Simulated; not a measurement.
# YBaFe2O5, r2SCAN +U: a self-consistent calculation at fixed positions

Program: an electronic-structure code (development build), plane waves with its own PAW datasets. The cell is strained, with displaced atoms. It was generated, and needn't be a real material.

## Input

Lengths are in Å, energies in eV and positions fractional. Keys for the starting density, mixing and convergence are left out.

```yaml
crystal:
  lattice:
    - [3.884225, -0.040045, 0.031704]
    - [-0.039896, 3.88456, 0.027009]
    - [0.061026, 0.052183, 7.615439]
  atoms:
    - { symbol: "Y", position: [0.99716, 0.993726, 0.506116] }
    - { symbol: Ba, position: [0.003829, 0.001386, 0.993349] }
    - { symbol: Fe, position: [0.482565, 0.485471, 0.264033], spin: 4.0 }
    - { symbol: Fe, position: [0.488216, 0.52047, 0.736512], spin: -4.0 }
    - { symbol: O, position: [0.481363, 0.500739, 0.98888] }
    - { symbol: O, position: [0.495983, 0.988615, 0.310578] }
    - { symbol: O, position: [0.502465, 0.004643, 0.685475] }
    - { symbol: O, position: [0.996988, 0.504492, 0.305871] }
    - { symbol: O, position: [0.997896, 0.495415, 0.686588] }
kpoints:
  mp_grid: { grid: [5, 5, 3], shift: [0.0, 0.0, 0.0] }
magnetization:
  spin_polarized: true
scf:
  occupations: { method: fermi_dirac, width: 0.035 }
hamiltonian:
  pseudopotentials: { kind: paw }
  xc: r2scan
  hubbard:
    projectors: all-electron-ortho-atomic
    sites: [{ species: Fe, l: d, u_eff: 4.91 }]
    double_counting: amf
basis:
  ecutwfc: 500
```

## Result

- Free energy: -21653.6526 eV per cell, -2405.9614 eV per atom (its zero depends on the PAW datasets)
- Energy extrapolated to zero smearing: -21653.6505 eV per cell
- Valence electrons: 83
- k-points at the start of the run: 38
- Spin: collinear
- Total spin moment of the cell: about 0.1 μB

Electrons near each atom are the smooth valence density's integral over a sphere (radii in Å: Y 1.40, Ba 1.40, Fe 1.40, O 0.95). The spheres may overlap, only waves up to 11 Å⁻¹ are summed, and the values aren't ionic charges. The spin moments are the program's own, from other spheres that don't overlap.

| Atom | Electrons | Spin moment, μB |
|---|---|---|
| Y 1 | 8.87 | 0.00 |
| Ba 2 | 7.39 | 0.00 |
| Fe 3 | 15.93 | 0.32 |
| Fe 4 | 16.14 | -0.31 |
| O 5 | 5.75 | -0.02 |
| O 6 | 5.75 | 0.11 |
| O 7 | 5.77 | -0.09 |
| O 8 | 5.75 | 0.11 |
| O 9 | 5.77 | -0.08 |

Long-wave Fourier components of the smooth valence density, as the integral over the cell of the density times exp(-iG·r), in electrons:

| h k l | d, Å | Re | Im |
|---|---|---|---|
| 0 0 1 | 7.614 | -6.66 | 0.96 |
| 0 1 0 | 3.884 | -18.6 | 0.93 |
| 1 0 0 | 3.883 | -18.6 | -2.82 |
| 0 0 2 | 3.807 | -22.9 | 0.18 |
| 1 0 1 | 3.482 | -5.02 | -0.67 |
| 0 1 1 | 3.479 | -6.78 | -0.22 |
| 0 1 -1 | 3.440 | -2.93 | -0.49 |
| 1 0 -1 | 3.437 | -3.94 | -0.61 |
| 1 -1 0 | 2.775 | 16.1 | 2.77 |
| 1 0 2 | 2.741 | 24.4 | 0.46 |
| 0 1 2 | 2.738 | 24.5 | -1.01 |
| 1 1 0 | 2.718 | 15.6 | 1.84 |
| 0 1 -2 | 2.700 | 24.1 | 0.31 |
| 1 0 -2 | 2.696 | 23.5 | 2.30 |

This state isn't known to be the ground state.
